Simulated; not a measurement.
# Mg2Cu4O6, PBE +U: a self-consistent calculation at fixed positions

Program: an electronic-structure code (development build), plane waves with its own PAW datasets. The cell is strained, with displaced atoms. It was generated, and needn't be a real material.

## Input

Lengths are in Å, energies in eV and positions fractional. Keys for the starting density, mixing and convergence are left out.

```yaml
crystal:
  lattice:
    - [3.986545, -0.015844, -0.019015]
    - [-0.037037, 9.198021, 0.063331]
    - [-0.015165, 0.021607, 3.055291]
  atoms:
    - { symbol: Mg, position: [0.205829, 0.245906, 0.282508] }
    - { symbol: Mg, position: [0.720372, 0.733817, 0.645111] }
    - { symbol: Cu, position: [0.692947, 0.056765, 0.814041] }
    - { symbol: Cu, position: [0.760823, 0.404273, 0.845664] }
    - { symbol: Cu, position: [0.240819, 0.9024, 0.160957] }
    - { symbol: Cu, position: [0.264283, 0.577022, 0.214362] }
    - { symbol: O, position: [0.784462, 0.252069, 0.47803] }
    - { symbol: O, position: [0.280576, 0.72933, 0.519609] }
    - { symbol: O, position: [0.25292, 0.101115, 0.837401] }
    - { symbol: O, position: [0.229064, 0.412043, 0.882583] }
    - { symbol: O, position: [0.785287, 0.888608, 0.096687] }
    - { symbol: O, position: [0.728357, 0.59672, 0.186809] }
kpoints:
  mp_grid: { grid: [5, 2, 6], shift: [0.0, 0.5, 0.0] }
magnetization:
  spin_polarized: true
scf:
  occupations: { method: gaussian, width: 0.0391 }
hamiltonian:
  pseudopotentials: { kind: paw }
  xc: pbe
  hubbard:
    projectors: all-electron-ortho-atomic
    sites: [{ species: Cu, l: d, u_eff: 2.37 }]
basis:
  ecutwfc: 420
```

## Result

- Free energy: -33747.4306 eV per cell, -2812.2859 eV per atom (its zero depends on the PAW datasets)
- Energy extrapolated to zero smearing: -33747.4293 eV per cell
- Valence electrons: 132
- k-points at the start of the run: 30
- Spin: collinear
- Total spin moment of the cell: about -0.1 μB

Electrons near each atom are the smooth valence density's integral over a sphere (radii in Å: Mg 1.40, Cu 1.40, O 0.95). The spheres may overlap, only waves up to 11 Å⁻¹ are summed, and the values aren't ionic charges. The spin moments are the program's own, from other spheres that don't overlap.

| Atom | Electrons | Spin moment, μB |
|---|---|---|
| Mg 1 | 10.33 | 0.00 |
| Mg 2 | 10.43 | 0.00 |
| Cu 3 | 19.38 | 0.44 |
| Cu 4 | 19.32 | 0.20 |
| Cu 5 | 19.13 | -0.45 |
| Cu 6 | 19.95 | -0.24 |
| O 7 | 5.76 | 0.12 |
| O 8 | 5.88 | -0.11 |
| O 9 | 5.75 | 0.06 |
| O 10 | 5.76 | 0.01 |
| O 11 | 5.80 | -0.05 |
| O 12 | 5.75 | -0.04 |

Long-wave Fourier components of the smooth valence density, as its integral over the cell times exp(-iG·r), in electrons:

| h k l | d, Å | Re | Im |
|---|---|---|---|
| 0 1 0 | 9.197 | -1.30 | 2.76 |
| 0 2 0 | 4.599 | 13.4 | 3.16 |
| 1 0 0 | 3.986 | -3.21 | -0.92 |
| 1 -1 0 | 3.668 | -16.4 | 5.67 |
| 1 1 0 | 3.647 | 10.4 | -3.09 |
| 0 3 0 | 3.066 | 6.06 | 1.68 |
| 0 0 1 | 3.055 | 21.2 | -2.40 |
| 1 -2 0 | 3.024 | -0.99 | -7.50 |
| 1 2 0 | 3.000 | -8.10 | 9.89 |
| 0 1 1 | 2.911 | 22.3 | 2.80 |
| 0 1 -1 | 2.887 | -15.2 | -9.38 |
| 0 2 1 | 2.561 | 25.0 | 16.2 |
| 0 2 -1 | 2.529 | 28.3 | 8.00 |
| 1 -3 0 | 2.439 | -42.9 | 8.04 |

This state isn't known to be the ground state.
